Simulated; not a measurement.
# Zn4Pd4, PBE: a self-consistent calculation at fixed positions

Program: an electronic-structure code (development build), plane waves with its own PAW datasets. The cell is strained, with displaced atoms. It was generated, and needn't be a real material.

## Input

Lengths are in Å, energies in eV and positions fractional. Keys for the starting density, mixing and convergence are left out.

```yaml
crystal:
  lattice:
    - [3.982559, -0.030962, 0.029218]
    - [-0.030962, 4.02273, 0.012016]
    - [0.04769, 0.019613, 6.621267]
  atoms:
    - { symbol: Zn, position: [0.11595, 0.534612, 0.24265] }
    - { symbol: Zn, position: [0.953623, 0.542058, 0.741619] }
    - { symbol: Zn, position: [0.540596, 0.000989, 0.227417] }
    - { symbol: Zn, position: [0.465991, 0.013247, 0.74667] }
    - { symbol: Pd, position: [0.93824, 0.002599, 0.049709] }
    - { symbol: Pd, position: [0.011801, 0.971578, 0.527527] }
    - { symbol: Pd, position: [0.535282, 0.530759, 0.020125] }
    - { symbol: Pd, position: [0.517856, 0.517318, 0.492424] }
kpoints:
  mp_grid: { grid: [5, 5, 3], shift: [0.0, 0.0, 0.0] }
magnetization:
  spin_polarized: false
scf:
  occupations: { method: fermi_dirac }
  lower_state_search: "off"
hamiltonian:
  pseudopotentials: { kind: paw }
  xc: pbe
basis:
  ecutwfc: 420
```

## Result

- Free energy: -41167.0043 eV per cell, -5145.8755 eV per atom (its zero depends on the PAW datasets)
- Energy extrapolated to zero smearing: -41166.9739 eV per cell
- Valence electrons: 120
- k-points at the start of the run: 38
- Spin: not polarised

Electrons near each atom are the smooth valence density's integral over a sphere (radii in Å: Zn 1.40, Pd 1.40). The spheres may overlap, only waves up to 11 Å⁻¹ are summed, and the values aren't ionic charges.

| Atom | Electrons |
|---|---|
| Zn 1 | 12.02 |
| Zn 2 | 11.73 |
| Zn 3 | 12.58 |
| Zn 4 | 11.56 |
| Pd 5 | 17.94 |
| Pd 6 | 17.60 |
| Pd 7 | 17.76 |
| Pd 8 | 17.58 |

Long-wave Fourier components of the smooth valence density, as its integral over the cell times exp(-iG·r), in electrons:

| h k l | d, Å | Re | Im |
|---|---|---|---|
| 0 0 1 | 6.621 | 0.58 | -4.95 |
| 0 1 0 | 4.022 | 0.65 | 10.3 |
| 1 0 0 | 3.982 | -2.97 | 5.61 |
| 0 1 1 | 3.447 | 1.37 | -0.83 |
| 1 0 1 | 3.434 | -4.53 | 9.40 |
| 0 1 -1 | 3.428 | 0.96 | -2.02 |
| 1 0 -1 | 3.390 | 0.16 | 4.38 |
| 0 0 2 | 3.310 | 11.5 | -18.2 |
| 1 -1 0 | 2.852 | 13.6 | 0.58 |
| 1 1 0 | 2.808 | 13.3 | 5.76 |
| 1 -1 1 | 2.625 | 12.0 | 4.14 |
| 1 -1 -1 | 2.614 | -15.5 | 9.68 |
| 1 1 1 | 2.599 | 7.49 | -5.07 |
| 1 1 -1 | 2.572 | -12.1 | 7.52 |

This state isn't known to be the ground state.
